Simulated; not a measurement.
# Hf8Co4Cu2, PBE: a self-consistent calculation at fixed positions

Program: an electronic-structure code (development build), plane waves with its own PAW datasets. The cell is a stack of two films. It was generated, and needn't be a real material.

## Input

Lengths are in Å, energies in eV and positions fractional. Keys for the starting density, mixing and convergence are left out.

```yaml
crystal:
  lattice:
    - [3.078802, -0.020009, -0.015349]
    - [-0.020009, 3.149168, -0.012981]
    - [-0.117571, -0.099429, 23.061089]
  atoms:
    - { symbol: Hf, position: [0.82809, 0.544023, 0.09806] }
    - { symbol: Hf, position: [0.85562, 0.500191, 0.229329] }
    - { symbol: Hf, position: [0.806127, 0.490603, 0.357041] }
    - { symbol: Hf, position: [0.748775, 0.523495, 0.483704] }
    - { symbol: Co, position: [0.281651, 0.967286, 0.035118] }
    - { symbol: Co, position: [0.346968, 0.978222, 0.153901] }
    - { symbol: Co, position: [0.279578, 0.968169, 0.294524] }
    - { symbol: Co, position: [0.275823, 0.042245, 0.419573] }
    - { symbol: Hf, position: [0.576371, 0.886431, 0.725778] }
    - { symbol: Hf, position: [0.089043, 0.479025, 0.956397] }
    - { symbol: Hf, position: [0.592772, 0.928944, 0.586105] }
    - { symbol: Hf, position: [0.100821, 0.476404, 0.817899] }
    - { symbol: Cu, position: [0.160681, 0.406795, 0.652783] }
    - { symbol: Cu, position: [0.595988, 0.958077, 0.890453] }
kpoints:
  mp_grid: { grid: [6, 6, 1], shift: [0.5, 0.5, 0.5] }
magnetization:
  spin_polarized: false
scf:
  occupations: { method: fermi_dirac }
  lower_state_search: "off"
hamiltonian:
  pseudopotentials: { kind: paw }
  xc: pbe
basis:
  ecutwfc: 420
```

## Result

- Free energy: -159526.3311 eV per cell, -11394.7379 eV per atom (its zero depends on the PAW datasets)
- Energy extrapolated to zero smearing: -159526.0881 eV per cell
- Valence electrons: 314
- k-points at the start of the run: 18
- Spin: not polarised

Electrons near each atom are the smooth valence density's integral over a sphere (radii in Å: Hf 1.40, Co 1.39, Cu 1.40). The spheres may overlap, only waves up to 11 Å⁻¹ are summed, and the values aren't ionic charges.

| Atom | Electrons |
|---|---|
| Hf 1 | 24.47 |
| Hf 2 | 24.21 |
| Hf 3 | 24.42 |
| Hf 4 | 24.28 |
| Co 5 | 17.07 |
| Co 6 | 17.13 |
| Co 7 | 17.15 |
| Co 8 | 17.13 |
| Hf 9 | 24.18 |
| Hf 10 | 24.24 |
| Hf 11 | 24.22 |
| Hf 12 | 24.12 |
| Cu 13 | 18.96 |
| Cu 14 | 18.95 |

Long-wave Fourier components of the smooth valence density, as its integral over the cell times exp(-iG·r), in electrons:

| h k l | d, Å | Re | Im |
|---|---|---|---|
| 0 0 1 | 23.060 | 2.54 | -8.61 |
| 0 0 2 | 11.530 | -3.12 | 2.79 |
| 0 0 3 | 7.686 | 5.26 | -3.94 |
| 0 0 4 | 5.765 | -15.5 | 4.06 |
| 0 0 5 | 4.612 | -6.82 | -4.94 |
| 0 0 6 | 3.843 | -10.8 | 12.8 |
| 0 0 7 | 3.294 | -7.99 | 3.69 |
| 0 1 0 | 3.149 | -24.0 | 20.3 |
| 0 1 -1 | 3.123 | -1.40 | -7.76 |
| 0 1 1 | 3.116 | -7.48 | 15.6 |
| 1 0 0 | 3.079 | 5.45 | 9.41 |
| 1 0 -1 | 3.055 | 9.90 | -8.42 |
| 1 0 1 | 3.047 | 33.5 | -44.1 |
| 0 1 -2 | 3.044 | -11.9 | 13.0 |

This state isn't known to be the ground state.
